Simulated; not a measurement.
# O3SrNi, a composed functional: a self-consistent calculation at fixed positions

Program: an electronic-structure code (development build), plane waves with its own PAW datasets. The cell is a crystal's, with a point defect. It was generated, and needn't be a real material.

## Input

Lengths are in Å, energies in eV and positions fractional. Keys for the starting density, mixing and convergence are left out.

```yaml
crystal:
  lattice:
    - [0.013221, -0.01065, 3.497382]
    - [0.004928, -3.953889, 0.011904]
    - [6.339751, 1.974268, -1.730648]
  atoms:
    - { symbol: O, position: [0.968542, 0.033355, 0.991181] }
    - { symbol: Sr, position: [0.614913, 0.132913, 0.287854] }
    - { symbol: Ni, position: [0.979535, 0.485821, 0.996996] }
    - { symbol: O, position: [0.146823, 0.652531, 0.303927] }
    - { symbol: O, position: [0.804479, 0.383604, 0.669168] }
kpoints:
  mp_grid: { grid: [5, 5, 3], shift: [0.5, 0.5, 0.5] }
magnetization:
  spin_polarized: false
scf:
  occupations: { method: fermi_dirac }
  lower_state_search: "off"
hamiltonian:
  pseudopotentials: { kind: paw }
  xc: { exchange: { b88: 0.28, rpbe: 0.72 }, correlation: lda }
basis:
  ecutwfc: 420
```

## Result

- Free energy: -11200.9580 eV per cell, -2240.1916 eV per atom (its zero depends on the PAW datasets)
- Energy extrapolated to zero smearing: -11200.8051 eV per cell
- Valence electrons: 46
- k-points at the start of the run: 38
- Spin: not polarised

Electrons near each atom are the smooth valence density's integral over a sphere (radii in Å: O 0.95, Sr 1.40, Ni 1.38). The spheres may overlap, only waves up to 11 Å⁻¹ are summed, and the values aren't ionic charges.

| Atom | Electrons |
|---|---|
| O 1 | 5.59 |
| Sr 2 | 8.11 |
| Ni 3 | 17.80 |
| O 4 | 5.58 |
| O 5 | 5.35 |

Long-wave Fourier components of the smooth valence density, as the integral over the cell of the density times exp(-iG·r), in electrons:

| h k l | d, Å | Re | Im |
|---|---|---|---|
| 0 0 1 | 6.349 | 15.7 | -7.49 |
| 0 1 0 | 3.778 | -12.4 | -5.86 |
| 0 1 -1 | 3.772 | -10.5 | 3.13 |
| 1 0 0 | 3.378 | 19.2 | 6.83 |
| 1 0 -1 | 3.365 | 22.0 | -1.96 |
| 0 0 2 | 3.174 | 7.72 | 2.25 |
| 0 1 1 | 2.893 | -4.45 | -4.48 |
| 0 1 -2 | 2.886 | -4.92 | -2.95 |
| 1 0 1 | 2.706 | 12.0 | 3.24 |
| 1 0 -2 | 2.686 | 12.7 | 0.76 |
| 1 1 -1 | 2.627 | -20.2 | -3.40 |
| 1 -1 0 | 2.612 | -20.3 | -1.35 |
| 1 1 0 | 2.434 | -5.43 | 1.07 |
| 1 1 -2 | 2.421 | -2.91 | -6.24 |

This state isn't known to be the ground state. Spin polarisation was switched off, and a magnetic state may lie much lower.
